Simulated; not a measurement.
# C2BF3, a composed functional: a self-consistent calculation at fixed positions

Program: an electronic-structure code (development build), plane waves with its own PAW datasets. The system is an isolated atom, molecule or cluster in a periodic box.

## Input

Lengths are in Å, energies in eV and positions fractional. Keys for the starting density, mixing and convergence are left out.

```yaml
crystal:
  lattice:
    - [14.605892, 0.0, 0.0]
    - [0.0, 10.868751, 0.0]
    - [0.0, 0.0, 11.735703]
  atoms:
    - { symbol: C, position: [0.472374181, 0.51255958, 0.50696955] }
    - { symbol: B, position: [0.571174105, 0.523801529, 0.506471146] }
    - { symbol: C, position: [0.385610283, 0.505350107, 0.502640716] }
    - { symbol: F, position: [0.666879619, 0.53281922, 0.507892963] }
    - { symbol: F, position: [0.34240785, 0.447661382, 0.414591302] }
    - { symbol: F, position: [0.333120381, 0.552338618, 0.585408698] }
kpoints:
  mp_grid: { grid: [1, 1, 1], shift: [0.0, 0.0, 0.0] }
magnetization:
  spin_polarized: false
scf:
  occupations: { method: fermi_dirac }
  lower_state_search: "off"
hamiltonian:
  pseudopotentials: { kind: paw }
  xc: { exchange: { rpw86: 0.66, slater: 0.34 }, correlation: lyp }
basis:
  ecutwfc: 420
```

## Result

- Free energy: -3064.6770 eV per cell, -510.7795 eV per atom (its zero depends on the PAW datasets)
- Energy extrapolated to zero smearing: -3064.6770 eV per cell
- Valence electrons: 32
- k-points at the start of the run: 1
- Spin: not polarised

Electrons near each atom are the smooth valence density's integral over a sphere (radii in Å: C 1.06, B 1.15, F 0.96). The spheres may overlap, only waves up to 11 Å⁻¹ are summed, and the values aren't ionic charges.

| Atom | Electrons |
|---|---|
| C 1 | 4.51 |
| B 2 | 3.61 |
| C 3 | 5.30 |
| F 4 | 6.71 |
| F 5 | 6.77 |
| F 6 | 6.80 |

Long-wave Fourier components of the smooth valence density, as its integral over the cell times exp(-iG·r), in electrons:

| h k l | d, Å | Re | Im |
|---|---|---|---|
| 1 0 0 | 14.606 | -20.0 | -7.83 |
| 0 0 1 | 11.736 | -29.1 | 0.68 |
| 0 1 0 | 10.869 | -30.0 | 2.23 |
| 1 0 1 | 9.148 | 18.2 | 5.71 |
| 1 0 -1 | 9.148 | 18.5 | 6.30 |
| 1 1 0 | 8.720 | 17.6 | 5.81 |
| 1 -1 0 | 8.720 | 20.0 | 8.44 |
| 0 1 1 | 7.974 | 25.0 | -2.81 |
| 0 1 -1 | 7.974 | 29.7 | -1.52 |
| 2 0 0 | 7.303 | -3.84 | 9.01 |
| 1 1 1 | 6.999 | -14.7 | -2.05 |
| 1 1 -1 | 6.999 | -17.5 | -6.28 |
| 1 -1 1 | 6.999 | -19.5 | -8.26 |
| 1 -1 -1 | 6.999 | -17.3 | -5.17 |

This state isn't known to be the ground state.
